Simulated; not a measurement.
# CdBa3N, PBE: a self-consistent calculation at fixed positions

Program: an electronic-structure code (development build), plane waves with its own PAW datasets. The cell is a known structure type with other elements put in, at an estimated volume. It was generated, and needn't be a real material.

## Input

Lengths are in Å, energies in eV and positions fractional. Keys for the starting density, mixing and convergence are left out.

```yaml
crystal:
  lattice:
    - [5.157739, 0.0, 0.0]
    - [0.0, 5.157739, 0.0]
    - [0.0, 0.0, 5.157739]
  atoms:
    - { symbol: Cd, position: [0.0, 0.0, 0.0] }
    - { symbol: Ba, position: [0.0, 0.5, 0.5] }
    - { symbol: Ba, position: [0.5, 0.0, 0.5] }
    - { symbol: Ba, position: [0.5, 0.5, 0.0] }
    - { symbol: "N", position: [0.5, 0.5, 0.5] }
kpoints:
  mp_grid: { grid: [4, 4, 4], shift: [0.5, 0.5, 0.5] }
magnetization:
  spin_polarized: false
scf:
  occupations: { method: fermi_dirac }
  lower_state_search: "off"
hamiltonian:
  pseudopotentials: { kind: paw }
  xc: pbe
basis:
  ecutwfc: 420
```

## Result

- Free energy: -26487.4481 eV per cell, -5297.4896 eV per atom (its zero depends on the PAW datasets)
- Energy extrapolated to zero smearing: -26487.3487 eV per cell
- Valence electrons: 55
- k-points at the start of the run: 4
- Spin: not polarised

Electrons near each atom are the smooth valence density's integral over a sphere (radii in Å: Cd 1.40, Ba 1.40, N 1.02). The spheres may overlap, only waves up to 11 Å⁻¹ are summed, and the values aren't ionic charges.

| Atom | Electrons |
|---|---|
| Cd 1 | 18.78 |
| Ba 2 | 7.52 |
| Ba 3 | 7.52 |
| Ba 4 | 7.52 |
| N 5 | 4.83 |

Long-wave Fourier components of the smooth valence density, as its integral over the cell times exp(-iG·r), in electrons:

| h k l | d, Å | Re | Im |
|---|---|---|---|
| 0 0 1 | 5.158 | 5.95 | 0.00 |
| 0 1 0 | 5.158 | 5.95 | 0.00 |
| 1 0 0 | 5.158 | 5.95 | 0.00 |
| 0 1 1 | 3.647 | 14.6 | 0.00 |
| 0 1 -1 | 3.647 | 14.6 | 0.00 |
| 1 0 1 | 3.647 | 14.6 | 0.00 |
| 1 0 -1 | 3.647 | 14.6 | 0.00 |
| 1 1 0 | 3.647 | 14.6 | 0.00 |
| 1 -1 0 | 3.647 | 14.6 | 0.00 |
| 1 1 1 | 2.978 | 19.9 | 0.00 |
| 1 1 -1 | 2.978 | 19.9 | 0.00 |
| 1 -1 1 | 2.978 | 19.9 | 0.00 |
| 1 -1 -1 | 2.978 | 19.9 | 0.00 |
| 0 0 2 | 2.579 | 22.5 | 0.00 |

This state isn't known to be the ground state.
